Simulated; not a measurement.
# Bi2CaIB4, PBE: a self-consistent calculation at fixed positions

Program: an electronic-structure code (development build), plane waves with its own PAW datasets. The cell is a known structure type with other elements put in, at an estimated volume. It was generated, and needn't be a real material.

## Input

Lengths are in Å, energies in eV and positions fractional. Keys for the starting density, mixing and convergence are left out.

```yaml
crystal:
  lattice:
    - [3.809456, 0.0, 0.0]
    - [0.0, 3.809456, 0.0]
    - [0.0, 0.0, 9.283134]
  atoms:
    - { symbol: Bi, position: [0.5, 0.5, 0.7392] }
    - { symbol: Bi, position: [0.5, 0.5, 0.2608] }
    - { symbol: Ca, position: [0.0, 0.0, 0.0] }
    - { symbol: I, position: [0.0, 0.0, 0.5] }
    - { symbol: B, position: [0.5, 0.0, 0.854] }
    - { symbol: B, position: [0.0, 0.5, 0.854] }
    - { symbol: B, position: [0.5, 0.0, 0.146] }
    - { symbol: B, position: [0.0, 0.5, 0.146] }
kpoints:
  mp_grid: { grid: [5, 5, 2], shift: [0.5, 0.5, 0.5] }
magnetization:
  spin_polarized: false
scf:
  occupations: { method: fermi_dirac }
  lower_state_search: "off"
hamiltonian:
  pseudopotentials: { kind: paw }
  xc: pbe
basis:
  ecutwfc: 420
```

## Result

- Free energy: -34731.6822 eV per cell, -4341.4603 eV per atom (its zero depends on the PAW datasets)
- Energy extrapolated to zero smearing: -34731.6022 eV per cell
- Valence electrons: 69
- k-points at the start of the run: 6
- Spin: not polarised

Electrons near each atom are the smooth valence density's integral over a sphere (radii in Å: Bi 1.40, Ca 1.40, I 1.40, B 1.15). The spheres may overlap, only waves up to 11 Å⁻¹ are summed, and the values aren't ionic charges.

| Atom | Electrons |
|---|---|
| Bi 1 | 13.27 |
| Bi 2 | 13.27 |
| Ca 3 | 9.32 |
| I 4 | 15.14 |
| B 5 | 2.79 |
| B 6 | 2.79 |
| B 7 | 2.79 |
| B 8 | 2.79 |

Long-wave Fourier components of the smooth valence density, as its integral over the cell times exp(-iG·r), in electrons:

| h k l | d, Å | Re | Im |
|---|---|---|---|
| 0 0 1 | 9.283 | -1.84 | 0.00 |
| 0 0 2 | 4.642 | -3.02 | 0.00 |
| 0 1 0 | 3.809 | -0.50 | 0.00 |
| 1 0 0 | 3.809 | -0.50 | 0.00 |
| 0 1 1 | 3.524 | -3.72 | 0.00 |
| 0 1 -1 | 3.524 | -3.72 | 0.00 |
| 1 0 1 | 3.524 | -3.72 | 0.00 |
| 1 0 -1 | 3.524 | -3.72 | 0.00 |
| 0 0 3 | 3.094 | -6.47 | 0.00 |
| 0 1 2 | 2.945 | 30.8 | 0.00 |
| 0 1 -2 | 2.945 | 30.8 | 0.00 |
| 1 0 2 | 2.945 | 30.8 | 0.00 |
| 1 0 -2 | 2.945 | 30.8 | 0.00 |
| 1 1 0 | 2.694 | 23.7 | 0.00 |

This state isn't known to be the ground state.
